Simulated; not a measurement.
# F6Rb2Th, r2SCAN: a self-consistent calculation at fixed positions

Program: an electronic-structure code (development build), plane waves with its own PAW datasets. The cell is strained, with displaced atoms. It was generated, and needn't be a real material.

## Input

Lengths are in Å, energies in eV and positions fractional. Keys for the starting density, mixing and convergence are left out.

```yaml
crystal:
  lattice:
    - [3.422425, 5.921092, 0.005539]
    - [-3.420455, 5.919954, 0.052139]
    - [-0.026055, 0.018619, 3.859004]
  atoms:
    - { symbol: F, position: [0.232848, 0.786198, 0.519991] }
    - { symbol: F, position: [0.799068, 0.972913, 0.510458] }
    - { symbol: F, position: [0.045344, 0.207721, 0.428168] }
    - { symbol: Rb, position: [0.324963, 0.325694, 0.473585] }
    - { symbol: Rb, position: [0.678018, 0.677029, 0.492275] }
    - { symbol: F, position: [0.647843, 0.355241, 0.008863] }
    - { symbol: F, position: [0.388828, 0.00135, 0.974238] }
    - { symbol: F, position: [0.005719, 0.643731, 0.022623] }
    - { symbol: Th, position: [0.011828, 0.009206, 0.972114] }
kpoints:
  mp_grid: { grid: [3, 3, 5], shift: [0.5, 0.0, 0.5] }
magnetization:
  spin_polarized: false
scf:
  occupations: { method: methfessel_paxton, width: 0.1924 }
  lower_state_search: "off"
hamiltonian:
  pseudopotentials: { kind: paw }
  xc: r2scan
basis:
  ecutwfc: 500
```

## Result

- Free energy: -24675.4511 eV per cell, -2741.7168 eV per atom (its zero depends on the PAW datasets)
- Energy extrapolated to zero smearing: -24675.4511 eV per cell
- Valence electrons: 72
- k-points at the start of the run: 23
- Spin: not polarised

Electrons near each atom are the smooth valence density's integral over a sphere (radii in Å: F 0.96, Rb 1.40, Th 1.40). The spheres may overlap, only waves up to 11 Å⁻¹ are summed, and the values aren't ionic charges.

| Atom | Electrons |
|---|---|
| F 1 | 6.75 |
| F 2 | 6.75 |
| F 3 | 6.77 |
| Rb 4 | 7.51 |
| Rb 5 | 7.50 |
| F 6 | 6.70 |
| F 7 | 6.71 |
| F 8 | 6.71 |
| Th 9 | 8.31 |

Long-wave Fourier components of the smooth valence density, as its integral over the cell times exp(-iG·r), in electrons:

| h k l | d, Å | Re | Im |
|---|---|---|---|
| 1 0 0 | 5.926 | 8.63 | -1.89 |
| 0 1 0 | 5.923 | 10.2 | 0.73 |
| 1 1 0 | 5.920 | 4.70 | -0.73 |
| 0 0 1 | 3.859 | -4.76 | -1.92 |
| 1 -1 0 | 3.421 | 4.87 | -5.99 |
| 2 1 0 | 3.420 | 1.48 | 5.46 |
| 1 2 0 | 3.418 | 0.52 | -5.33 |
| 0 1 1 | 3.258 | -4.50 | 0.76 |
| 1 1 1 | 3.247 | 0.30 | 2.03 |
| 1 0 -1 | 3.244 | -1.14 | 4.38 |
| 1 0 1 | 3.223 | -1.03 | -0.39 |
| 1 1 -1 | 3.218 | 2.30 | -1.17 |
| 0 1 -1 | 3.209 | 1.91 | -4.69 |
| 2 0 0 | 2.963 | -1.61 | -1.66 |

This state isn't known to be the ground state.
